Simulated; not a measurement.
# Ho2Pt6, PBE: a self-consistent calculation at fixed positions

Program: an electronic-structure code (development build), plane waves with its own PAW datasets. The cell matches entry 2311009 of the Crystallography Open Database, at 1.049 times its volume per atom.

## Input

Lengths are in Å, energies in eV and positions fractional. Keys for the starting density, mixing and convergence are left out.

```yaml
crystal:
  lattice:
    - [4.12907015, 0.0, 4.12907015]
    - [0.0, 4.12907015, 0.0]
    - [4.12907015, 0.0, -4.12907015]
  atoms:
    - { symbol: Ho, position: [0.0, 0.0, 0.0], spin: 4.0 }
    - { symbol: Ho, position: [0.5, 0.0, 0.5], spin: 4.0 }
    - { symbol: Pt, position: [0.25, 0.5, 0.75], spin: 0.0 }
    - { symbol: Pt, position: [0.75, 0.5, 0.25], spin: 0.0 }
    - { symbol: Pt, position: [0.0, 0.0, 0.5], spin: 0.0 }
    - { symbol: Pt, position: [0.5, 0.0, 0.0], spin: 0.0 }
    - { symbol: Pt, position: [0.25, 0.5, 0.25], spin: 0.0 }
    - { symbol: Pt, position: [0.75, 0.5, 0.75], spin: 0.0 }
kpoints:
  mp_grid: { grid: [3, 4, 3], shift: [0.0, 0.5, 0.0] }
magnetization:
  spin_polarized: true
scf:
  occupations: { method: fermi_dirac }
hamiltonian:
  pseudopotentials: { kind: paw }
  xc: pbe
basis:
  ecutwfc: 420
```

## Result

- Free energy: -97784.1128 eV per cell, -12223.0141 eV per atom (its zero depends on the PAW datasets)
- Energy extrapolated to zero smearing: -97784.0065 eV per cell
- Valence electrons: 150
- k-points at the start of the run: 18 (the crystal's symmetry wasn't imposed)
- Spin: collinear
- Total spin moment of the cell: about 8.0 μB

Electrons near each atom are the smooth valence density's integral over a sphere (radii in Å: Ho 1.40, Pt 1.40). The spheres may overlap, only waves up to 11 Å⁻¹ are summed, and the values aren't ionic charges. The spin moments are the program's own, from other spheres that don't overlap.

| Atom | Electrons | Spin moment, μB |
|---|---|---|
| Ho 1 | 19.05 | 3.84 |
| Ho 2 | 19.05 | 3.84 |
| Pt 3 | 16.96 | 0.04 |
| Pt 4 | 16.96 | 0.04 |
| Pt 5 | 16.97 | 0.04 |
| Pt 6 | 16.97 | 0.04 |
| Pt 7 | 16.96 | 0.04 |
| Pt 8 | 16.96 | 0.04 |

Long-wave Fourier components of the smooth valence density, as its integral over the cell times exp(-iG·r), in electrons:

| h k l | d, Å | Re | Im |
|---|---|---|---|
| 0 1 0 | 4.129 | 5.03 | 0.00 |
| 1 0 1 | 4.129 | 5.00 | 0.00 |
| 1 0 -1 | 4.129 | 5.00 | 0.00 |
| 0 0 2 | 2.920 | 5.24 | 0.00 |
| 1 1 1 | 2.920 | 5.24 | 0.00 |
| 1 1 -1 | 2.920 | 5.24 | 0.00 |
| 1 -1 1 | 2.920 | 5.24 | 0.00 |
| 1 -1 -1 | 2.920 | 5.24 | 0.00 |
| 2 0 0 | 2.920 | 5.24 | 0.00 |
| 0 1 2 | 2.384 | 72.4 | 0.00 |
| 0 1 -2 | 2.384 | 72.4 | 0.00 |
| 2 1 0 | 2.384 | 72.3 | 0.00 |
| 2 -1 0 | 2.384 | 72.3 | 0.00 |
| 0 2 0 | 2.064 | 59.6 | 0.00 |

This state isn't known to be the ground state. An open f shell has many self-consistent states, and a run often ends in a higher one.
